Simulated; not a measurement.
# N8C4Pb4, PBE: a self-consistent calculation at fixed positions

Program: an electronic-structure code (development build), plane waves with its own PAW datasets. The cell is strained, with displaced atoms. It was generated, and needn't be a real material.

## Input

Lengths are in Å, energies in eV and positions fractional. Keys for the starting density, mixing and convergence are left out.

```yaml
crystal:
  lattice:
    - [5.592184, -0.004371, 0.046459]
    - [-0.009234, 12.037965, 0.002686]
    - [0.032353, 0.000885, 3.91694]
  atoms:
    - { symbol: "N", position: [0.438667, 0.145764, 0.466304] }
    - { symbol: "N", position: [0.567357, 0.856476, 0.965397] }
    - { symbol: "N", position: [0.06504, 0.642246, 0.969521] }
    - { symbol: "N", position: [0.927114, 0.356281, 0.474464] }
    - { symbol: C, position: [0.622485, 0.100244, 0.463105] }
    - { symbol: C, position: [0.373811, 0.899807, 0.95947] }
    - { symbol: C, position: [0.874922, 0.600214, 0.964656] }
    - { symbol: C, position: [0.113208, 0.401013, 0.456481] }
    - { symbol: Pb, position: [0.105186, 0.130069, 0.998756] }
    - { symbol: Pb, position: [0.894576, 0.859866, 0.490845] }
    - { symbol: Pb, position: [0.397785, 0.637095, 0.494071] }
    - { symbol: Pb, position: [0.60528, 0.364832, 0.000884] }
    - { symbol: "N", position: [0.82786, 0.057317, 0.444699] }
    - { symbol: "N", position: [0.17381, 0.940437, 0.956953] }
    - { symbol: "N", position: [0.670004, 0.556501, 0.949436] }
    - { symbol: "N", position: [0.323854, 0.438637, 0.452595] }
kpoints:
  mp_grid: { grid: [3, 2, 5], shift: [0.0, 0.5, 0.5] }
magnetization:
  spin_polarized: false
scf:
  occupations: { method: fermi_dirac }
  lower_state_search: "off"
hamiltonian:
  pseudopotentials: { kind: paw }
  xc: pbe
basis:
  ecutwfc: 420
```

## Result

- Free energy: -51698.7803 eV per cell, -3231.1738 eV per atom (its zero depends on the PAW datasets)
- Energy extrapolated to zero smearing: -51698.7802 eV per cell
- Valence electrons: 112
- k-points at the start of the run: 15
- Spin: not polarised

Electrons near each atom are the smooth valence density's integral over a sphere (radii in Å: N 1.02, C 1.06, Pb 1.40). The spheres may overlap, only waves up to 11 Å⁻¹ are summed, and the values aren't ionic charges.

| Atom | Electrons |
|---|---|
| N 1 | 5.38 |
| N 2 | 5.30 |
| N 3 | 5.36 |
| N 4 | 5.38 |
| C 5 | 5.37 |
| C 6 | 5.36 |
| C 7 | 5.32 |
| C 8 | 5.34 |
| Pb 9 | 11.85 |
| Pb 10 | 11.81 |
| Pb 11 | 11.81 |
| Pb 12 | 11.85 |
| N 13 | 5.26 |
| N 14 | 5.35 |
| N 15 | 5.26 |
| N 16 | 5.25 |

Long-wave Fourier components of the smooth valence density, as its integral over the cell times exp(-iG·r), in electrons:

| h k l | d, Å | Re | Im |
|---|---|---|---|
| 0 1 0 | 12.038 | 0.02 | 0.51 |
| 0 2 0 | 6.019 | 7.31 | 0.16 |
| 1 0 0 | 5.592 | -0.12 | 0.57 |
| 1 -1 0 | 5.074 | 12.7 | -0.87 |
| 1 1 0 | 5.068 | 13.0 | -0.29 |
| 1 -2 0 | 4.100 | 13.1 | -0.57 |
| 1 2 0 | 4.093 | -12.1 | -0.45 |
| 0 3 0 | 4.013 | 0.18 | -1.63 |
| 0 0 1 | 3.917 | 0.09 | -1.00 |
| 0 1 1 | 3.725 | -4.53 | -3.51 |
| 0 1 -1 | 3.724 | 5.33 | -2.92 |
| 0 2 1 | 3.284 | 1.49 | -0.11 |
| 0 2 -1 | 3.282 | 1.45 | -0.07 |
| 1 -3 0 | 3.263 | -3.95 | 0.54 |

This state isn't known to be the ground state.
